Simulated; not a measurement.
# ZnWO6Sr2, PBEsol: a self-consistent calculation at fixed positions

Program: an electronic-structure code (development build), plane waves with its own PAW datasets. The cell is strained, with displaced atoms. It was generated, and needn't be a real material.

## Input

Lengths are in Å, energies in eV and positions fractional. Keys for the starting density, mixing and convergence are left out.

```yaml
crystal:
  lattice:
    - [0.011739, 3.862116, 3.853014]
    - [3.854107, 0.009025, 3.855729]
    - [3.862569, 3.873293, 0.000563]
  atoms:
    - { symbol: Zn, position: [0.478424, 0.542617, 0.470896] }
    - { symbol: W, position: [0.977166, 0.035872, 0.994567] }
    - { symbol: O, position: [0.704157, 0.278195, 0.28655] }
    - { symbol: O, position: [0.264343, 0.707758, 0.270315] }
    - { symbol: O, position: [0.249023, 0.753339, 0.733049] }
    - { symbol: O, position: [0.711108, 0.304379, 0.713818] }
    - { symbol: O, position: [0.254011, 0.298378, 0.736769] }
    - { symbol: O, position: [0.678874, 0.767428, 0.288058] }
    - { symbol: Sr, position: [0.264194, 0.257771, 0.243454] }
    - { symbol: Sr, position: [0.740268, 0.717677, 0.786612] }
kpoints:
  mp_grid: { grid: [4, 4, 4], shift: [0.0, 0.0, 0.0] }
magnetization:
  spin_polarized: false
scf:
  occupations: { method: fermi_dirac }
  lower_state_search: "off"
hamiltonian:
  pseudopotentials: { kind: paw }
  xc: pbesol
basis:
  ecutwfc: 420
```

## Result

- Free energy: -23888.2771 eV per cell, -2388.8277 eV per atom (its zero depends on the PAW datasets)
- Energy extrapolated to zero smearing: -23888.2517 eV per cell
- Valence electrons: 82
- k-points at the start of the run: 36
- Spin: not polarised

Electrons near each atom are the smooth valence density's integral over a sphere (radii in Å: Zn 1.40, W 1.40, O 0.95, Sr 1.40). The spheres may overlap, only waves up to 11 Å⁻¹ are summed, and the values aren't ionic charges.

| Atom | Electrons |
|---|---|
| Zn 1 | 15.42 |
| W 2 | 12.38 |
| O 3 | 5.75 |
| O 4 | 5.83 |
| O 5 | 5.69 |
| O 6 | 5.67 |
| O 7 | 5.70 |
| O 8 | 5.80 |
| Sr 9 | 8.14 |
| Sr 10 | 8.15 |

Long-wave Fourier components of the smooth valence density, as its integral over the cell times exp(-iG·r), in electrons:

| h k l | d, Å | Re | Im |
|---|---|---|---|
| 1 1 1 | 4.461 | -2.41 | -0.85 |
| 0 0 1 | 4.460 | -3.33 | -1.52 |
| 0 1 0 | 4.447 | -6.55 | 0.75 |
| 1 0 0 | 4.443 | -6.66 | -0.79 |
| 1 0 1 | 3.863 | 16.5 | 6.87 |
| 1 1 0 | 3.854 | 17.1 | -1.88 |
| 0 1 1 | 3.852 | 16.3 | -3.46 |
| 1 1 2 | 2.735 | 14.4 | -1.08 |
| 0 1 -1 | 2.729 | 13.9 | -2.39 |
| 2 1 1 | 2.728 | 14.8 | 0.40 |
| 1 2 1 | 2.726 | 14.0 | 0.54 |
| 1 0 -1 | 2.724 | 15.4 | -2.72 |
| 1 -1 0 | 2.721 | 13.5 | 5.20 |
| 1 0 2 | 2.332 | -0.97 | -1.56 |

This state isn't known to be the ground state.
